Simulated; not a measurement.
# Ag4O6N2, PBE with spin-orbit coupling: a self-consistent calculation at fixed positions

Program: an electronic-structure code (development build), plane waves with its own PAW datasets. The cell is a known structure type with other elements put in, at an estimated volume. It was generated, and needn't be a real material.

## Input

Lengths are in Å, energies in eV and positions fractional. Keys for the starting density, mixing and convergence are left out.

```yaml
crystal:
  lattice:
    - [4.802831, 0.0, 0.0]
    - [0.0, 9.456192, 0.0]
    - [-0.110202, 0.0, 3.220134]
  atoms:
    - { symbol: Ag, position: [0.2109, 0.0781, 0.2191] }
    - { symbol: Ag, position: [0.7891, 0.5781, 0.7809] }
    - { symbol: Ag, position: [0.7891, 0.9219, 0.7809] }
    - { symbol: Ag, position: [0.2109, 0.4219, 0.2191] }
    - { symbol: O, position: [0.982, 0.25, 0.889] }
    - { symbol: O, position: [0.018, 0.75, 0.111] }
    - { symbol: O, position: [0.39, 0.6342, 0.334] }
    - { symbol: O, position: [0.61, 0.1342, 0.666] }
    - { symbol: O, position: [0.61, 0.3658, 0.666] }
    - { symbol: O, position: [0.39, 0.8658, 0.334] }
    - { symbol: "N", position: [0.27, 0.75, 0.261] }
    - { symbol: "N", position: [0.73, 0.25, 0.739] }
kpoints:
  mp_grid: { grid: [4, 2, 6], shift: [0.0, 0.5, 0.5] }
magnetization:
  noncollinear: true
  spin_orbit: true
scf:
  occupations: { method: fermi_dirac }
hamiltonian:
  pseudopotentials: { kind: paw_fr }
  xc: pbe
basis:
  ecutwfc: 420
```

## Result

- Free energy: -34527.9804 eV per cell, -2877.3317 eV per atom (its zero depends on the PAW datasets)
- Energy extrapolated to zero smearing: -34527.9273 eV per cell
- Valence electrons: 122
- k-points at the start of the run: 12
- Spin: spinor wavefunctions, with every site's spin moment under 0.01 μB

Electrons near each atom are the smooth valence density's integral over a sphere (radii in Å: Ag 1.40, O 0.95, N 1.02). The spheres may overlap, only waves up to 11 Å⁻¹ are summed, and the values aren't ionic charges.

| Atom | Electrons |
|---|---|
| Ag 1 | 18.01 |
| Ag 2 | 18.01 |
| Ag 3 | 18.01 |
| Ag 4 | 18.01 |
| O 5 | 5.94 |
| O 6 | 5.94 |
| O 7 | 5.99 |
| O 8 | 5.99 |
| O 9 | 5.99 |
| O 10 | 5.99 |
| N 11 | 6.66 |
| N 12 | 6.66 |

Long-wave Fourier components of the smooth valence density, as its integral over the cell times exp(-iG·r), in electrons:

| h k l | d, Å | Re | Im |
|---|---|---|---|
| 1 0 0 | 4.800 | 8.86 | 0.00 |
| 0 2 0 | 4.728 | 14.6 | 0.00 |
| 1 1 0 | 4.280 | -9.63 | 0.00 |
| 1 -1 0 | 4.280 | 9.63 | 0.00 |
| 1 2 0 | 3.368 | 0.71 | 0.00 |
| 1 -2 0 | 3.368 | 0.71 | 0.00 |
| 0 0 1 | 3.220 | 7.59 | 0.00 |
| 0 1 1 | 3.048 | -0.53 | 0.00 |
| 0 1 -1 | 3.048 | 0.53 | 0.00 |
| 1 0 -1 | 2.717 | 74.3 | 0.00 |
| 0 2 1 | 2.662 | 0.24 | 0.00 |
| 0 2 -1 | 2.662 | 0.24 | 0.00 |
| 1 3 0 | 2.635 | -44.3 | 0.00 |
| 1 -3 0 | 2.635 | 44.3 | 0.00 |

This state isn't known to be the ground state.
